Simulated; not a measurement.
# Se4VPt2, LDA: a self-consistent calculation at fixed positions

Program: an electronic-structure code (development build), plane waves with its own PAW datasets. The cell is a known structure type with other elements put in, at an estimated volume. It was generated, and needn't be a real material.

## Input

Lengths are in Å, energies in eV and positions fractional. Keys for the starting density, mixing and convergence are left out.

```yaml
crystal:
  lattice:
    - [0.0, 3.358853, 0.0]
    - [6.174851, 0.0, 0.0]
    - [-2.779949, 1.679427, -6.048718]
  atoms:
    - { symbol: Se, position: [0.3675, 0.9726, 0.265] }
    - { symbol: Se, position: [0.6325, 0.0274, 0.735] }
    - { symbol: V, position: [0.0, 0.0, 0.0] }
    - { symbol: Se, position: [0.8938, 0.4493, 0.2124] }
    - { symbol: Se, position: [0.1062, 0.5507, 0.7876] }
    - { symbol: Pt, position: [0.2561, 0.6904, 0.4878] }
    - { symbol: Pt, position: [0.7439, 0.3096, 0.5122] }
kpoints:
  mp_grid: { grid: [6, 3, 3], shift: [0.0, 0.0, 0.0] }
magnetization:
  spin_polarized: false
scf:
  occupations: { method: fermi_dirac, width: 0.0103 }
  lower_state_search: "off"
hamiltonian:
  pseudopotentials: { kind: paw }
  xc: lda
basis:
  ecutwfc: 420
```

## Result

- Free energy: -48885.1603 eV per cell, -6983.5943 eV per atom (its zero depends on the PAW datasets)
- Energy extrapolated to zero smearing: -48885.1590 eV per cell
- Valence electrons: 113
- k-points at the start of the run: 28
- Spin: not polarised

Electrons near each atom are the smooth valence density's integral over a sphere (radii in Å: Se 1.40, V 1.40, Pt 1.40). The spheres may overlap, only waves up to 11 Å⁻¹ are summed, and the values aren't ionic charges.

| Atom | Electrons |
|---|---|
| Se 1 | 15.13 |
| Se 2 | 15.13 |
| V 3 | 12.38 |
| Se 4 | 15.22 |
| Se 5 | 15.22 |
| Pt 6 | 17.19 |
| Pt 7 | 17.19 |

Long-wave Fourier components of the smooth valence density, as its integral over the cell times exp(-iG·r), in electrons:

| h k l | d, Å | Re | Im |
|---|---|---|---|
| 0 0 1 | 6.049 | -15.9 | 0.00 |
| 0 1 0 | 5.611 | 0.99 | 0.00 |
| 0 1 -1 | 5.385 | 14.9 | 0.00 |
| 0 1 1 | 3.456 | 9.25 | 0.00 |
| 0 1 -2 | 3.299 | 4.93 | 0.00 |
| 1 0 0 | 3.236 | 10.4 | 0.00 |
| 1 0 1 | 3.236 | 10.4 | 0.00 |
| 0 2 -1 | 3.083 | 7.83 | 0.00 |
| 0 0 2 | 3.024 | -10.8 | 0.00 |
| 1 -1 1 | 2.950 | 4.97 | 0.00 |
| 1 1 0 | 2.950 | 4.97 | 0.00 |
| 0 2 0 | 2.805 | 29.2 | 0.00 |
| 0 2 -2 | 2.692 | -45.6 | 0.00 |
| 1 1 1 | 2.677 | -44.7 | 0.00 |

This state isn't known to be the ground state.
